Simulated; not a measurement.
# ErTe, a composed functional: a self-consistent calculation at fixed positions

Program: an electronic-structure code (development build), plane waves with its own PAW datasets. The cell matches entry 9008630 of the Crystallography Open Database, at 1.032 times its volume per atom.

## Input

Lengths are in Å, energies in eV and positions fractional. Keys for the starting density, mixing and convergence are left out.

```yaml
crystal:
  lattice:
    - [0.0, 3.063188, 3.063188]
    - [3.063188, 0.0, 3.063188]
    - [3.063188, 3.063188, 0.0]
  atoms:
    - { symbol: Er, position: [0.0, 0.0, 0.0] }
    - { symbol: Te, position: [0.5, 0.5, 0.5] }
kpoints:
  mp_grid: { grid: [3, 3, 3], shift: [0, 0, 0] }
magnetization:
  spin_polarized: false
scf:
  occupations: { method: fermi_dirac }
hamiltonian:
  pseudopotentials: { kind: paw }
  xc: { exchange: pbe, correlation: pbe, exx: { coeff: 0.307 } }
basis:
  ecutwfc: 420
```

## Result

The hybrid ran on the mesh above. Its free energy and density were then corrected to a 5×5×5 mesh, by adding the change that a PBE run showed between the two meshes.

- Free energy: -19069.5041 eV per cell, -9534.7520 eV per atom (its zero depends on the PAW datasets)
- Valence electrons: 38
- Spin: not polarised

Electrons near each atom are the smooth valence density's integral over a sphere (radii in Å: Er 1.40, Te 1.40). The spheres may overlap, only waves up to 11 Å⁻¹ are summed, and the values aren't ionic charges.

| Atom | Electrons |
|---|---|
| Er 1 | 20.12 |
| Te 2 | 14.37 |

Long-wave Fourier components of the smooth valence density, as its integral over the cell times exp(-iG·r), in electrons:

| h k l | d, Å | Re | Im |
|---|---|---|---|
| 0 0 1 | 3.537 | 5.31 | 0.00 |
| 0 1 0 | 3.537 | 5.30 | 0.00 |
| 1 0 0 | 3.537 | 5.31 | 0.00 |
| 1 1 1 | 3.537 | 5.31 | 0.00 |
| 0 1 1 | 3.063 | 24.5 | 0.00 |
| 1 0 1 | 3.063 | 24.5 | 0.00 |
| 1 1 0 | 3.063 | 24.5 | 0.00 |
| 0 1 -1 | 2.166 | 18.0 | 0.00 |
| 1 0 -1 | 2.166 | 17.9 | 0.00 |
| 1 1 2 | 2.166 | 17.9 | 0.00 |
| 1 2 1 | 2.166 | 18.0 | 0.00 |
| 1 -1 0 | 2.166 | 18.0 | 0.00 |
| 2 1 1 | 2.166 | 17.9 | 0.00 |
| 0 1 2 | 1.847 | 4.17 | 0.00 |

A later search on this cell and these settings reached a lower state, so the state above isn't the ground state.
